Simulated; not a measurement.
# Ba2B2O6As, LDA: a self-consistent calculation at fixed positions

Program: an electronic-structure code (development build), plane waves with its own PAW datasets. The cell is a known structure type with other elements put in, at an estimated volume. It was generated, and needn't be a real material.

## Input

Lengths are in Å, energies in eV and positions fractional. Keys for the starting density, mixing and convergence are left out.

```yaml
crystal:
  lattice:
    - [2.743696, 4.752217, 0.0]
    - [-2.743696, 4.752217, 0.0]
    - [0.0, -3.168144, 5.655484]
  atoms:
    - { symbol: Ba, position: [0.22414, 0.22414, 0.67242] }
    - { symbol: Ba, position: [0.77586, 0.77586, 0.32758] }
    - { symbol: B, position: [0.4099, 0.4099, 0.2297] }
    - { symbol: B, position: [0.5901, 0.5901, 0.7703] }
    - { symbol: O, position: [0.2606, 0.7083, 0.2295] }
    - { symbol: O, position: [0.2606, 0.2606, 0.2295] }
    - { symbol: O, position: [0.7083, 0.2606, 0.2295] }
    - { symbol: O, position: [0.7394, 0.2917, 0.7705] }
    - { symbol: O, position: [0.2917, 0.7394, 0.7705] }
    - { symbol: O, position: [0.7394, 0.7394, 0.7705] }
    - { symbol: As, position: [0.0, 0.0, 0.0] }
kpoints:
  mp_grid: { grid: [4, 4, 3], shift: [0.5, 0.5, 0.0] }
magnetization:
  spin_polarized: false
scf:
  occupations: { method: fermi_dirac, width: 0.0929 }
  lower_state_search: "off"
hamiltonian:
  pseudopotentials: { kind: paw }
  xc: lda
basis:
  ecutwfc: 420
```

## Result

- Free energy: -19972.7829 eV per cell, -1815.7075 eV per atom (its zero depends on the PAW datasets)
- Energy extrapolated to zero smearing: -19972.7411 eV per cell
- Valence electrons: 77
- k-points at the start of the run: 16
- Spin: not polarised

Electrons near each atom are the smooth valence density's integral over a sphere (radii in Å: Ba 1.40, B 1.15, O 0.95, As 1.40). The spheres may overlap, only waves up to 11 Å⁻¹ are summed, and the values aren't ionic charges.

| Atom | Electrons |
|---|---|
| Ba 1 | 7.37 |
| Ba 2 | 7.37 |
| B 3 | 4.87 |
| B 4 | 4.87 |
| O 5 | 5.78 |
| O 6 | 5.78 |
| O 7 | 5.78 |
| O 8 | 5.78 |
| O 9 | 5.78 |
| O 10 | 5.78 |
| As 11 | 13.93 |

Long-wave Fourier components of the smooth valence density, as its integral over the cell times exp(-iG·r), in electrons:

| h k l | d, Å | Re | Im |
|---|---|---|---|
| 0 0 1 | 5.655 | 11.2 | 0.00 |
| 1 1 -1 | 4.576 | 6.60 | 0.00 |
| 0 1 0 | 4.576 | 6.60 | 0.00 |
| 1 0 0 | 4.576 | 6.60 | 0.00 |
| 1 1 0 | 4.146 | 13.2 | 0.00 |
| 0 1 -1 | 4.146 | 13.2 | 0.00 |
| 1 0 -1 | 4.146 | 13.2 | 0.00 |
| 0 1 1 | 3.164 | 4.77 | 0.00 |
| 1 0 1 | 3.164 | 4.77 | 0.00 |
| 1 1 -2 | 3.164 | 4.76 | 0.00 |
| 0 0 2 | 2.828 | -21.1 | 0.00 |
| 0 1 -2 | 2.762 | 21.1 | 0.00 |
| 1 0 -2 | 2.762 | 21.1 | 0.00 |
| 1 1 1 | 2.762 | 21.1 | 0.00 |

This state isn't known to be the ground state.
